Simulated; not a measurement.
# O6Na, r2SCAN: a self-consistent calculation at fixed positions

Program: an electronic-structure code (development build), plane waves with its own PAW datasets. The system is an isolated atom, molecule or cluster in a periodic box.

## Input

Lengths are in Å, energies in eV and positions fractional. Keys for the starting density, mixing and convergence are left out.

```yaml
crystal:
  lattice:
    - [12.549728, 0.0, 0.0]
    - [0.0, 13.175098, 0.0]
    - [0.0, 0.0, 12.028811]
  atoms:
    - { symbol: O, position: [0.636093186, 0.477221438, 0.375853992] }
    - { symbol: O, position: [0.360252944, 0.47451736, 0.394336235] }
    - { symbol: O, position: [0.555078061, 0.343153171, 0.541400473] }
    - { symbol: O, position: [0.461812995, 0.656846829, 0.453961332] }
    - { symbol: O, position: [0.639747056, 0.531850771, 0.609923765] }
    - { symbol: O, position: [0.368588985, 0.529232193, 0.624146008] }
    - { symbol: Na, position: [0.506965717, 0.50119878, 0.500027706] }
kpoints:
  mp_grid: { grid: [1, 1, 1], shift: [0.0, 0.0, 0.0] }
magnetization:
  spin_polarized: false
scf:
  occupations: { method: fermi_dirac }
  lower_state_search: "off"
hamiltonian:
  pseudopotentials: { kind: paw }
  xc: r2scan
basis:
  ecutwfc: 500
```

## Result

- Free energy: -4861.4227 eV per cell, -694.4890 eV per atom (its zero depends on the PAW datasets)
- Energy extrapolated to zero smearing: -4860.8530 eV per cell
- Valence electrons: 45
- k-points at the start of the run: 1
- Spin: not polarised

Electrons near each atom are the smooth valence density's integral over a sphere (radii in Å: O 0.95, Na 1.40). The spheres may overlap, only waves up to 11 Å⁻¹ are summed, and the values aren't ionic charges.

| Atom | Electrons |
|---|---|
| O 1 | 5.07 |
| O 2 | 5.06 |
| O 3 | 5.07 |
| O 4 | 5.07 |
| O 5 | 5.08 |
| O 6 | 5.06 |
| Na 7 | 8.67 |

Long-wave Fourier components of the smooth valence density, as its integral over the cell times exp(-iG·r), in electrons:

| h k l | d, Å | Re | Im |
|---|---|---|---|
| 0 1 0 | 13.175 | -38.5 | 0.54 |
| 1 0 0 | 12.550 | -35.3 | 1.10 |
| 0 0 1 | 12.029 | -37.5 | -0.04 |
| 1 1 0 | 9.087 | 32.0 | -1.35 |
| 1 -1 0 | 9.087 | 26.7 | -0.28 |
| 0 1 1 | 8.883 | 31.5 | -0.33 |
| 0 1 -1 | 8.883 | 31.5 | -0.37 |
| 1 0 1 | 8.684 | 29.8 | -0.92 |
| 1 0 -1 | 8.684 | 30.6 | -0.99 |
| 1 1 1 | 7.251 | -28.0 | 1.16 |
| 1 1 -1 | 7.251 | -26.5 | 0.98 |
| 1 -1 1 | 7.251 | -21.6 | 0.24 |
| 1 -1 -1 | 7.251 | -23.2 | 0.34 |
| 0 2 0 | 6.588 | 24.8 | -0.97 |

This state isn't known to be the ground state.
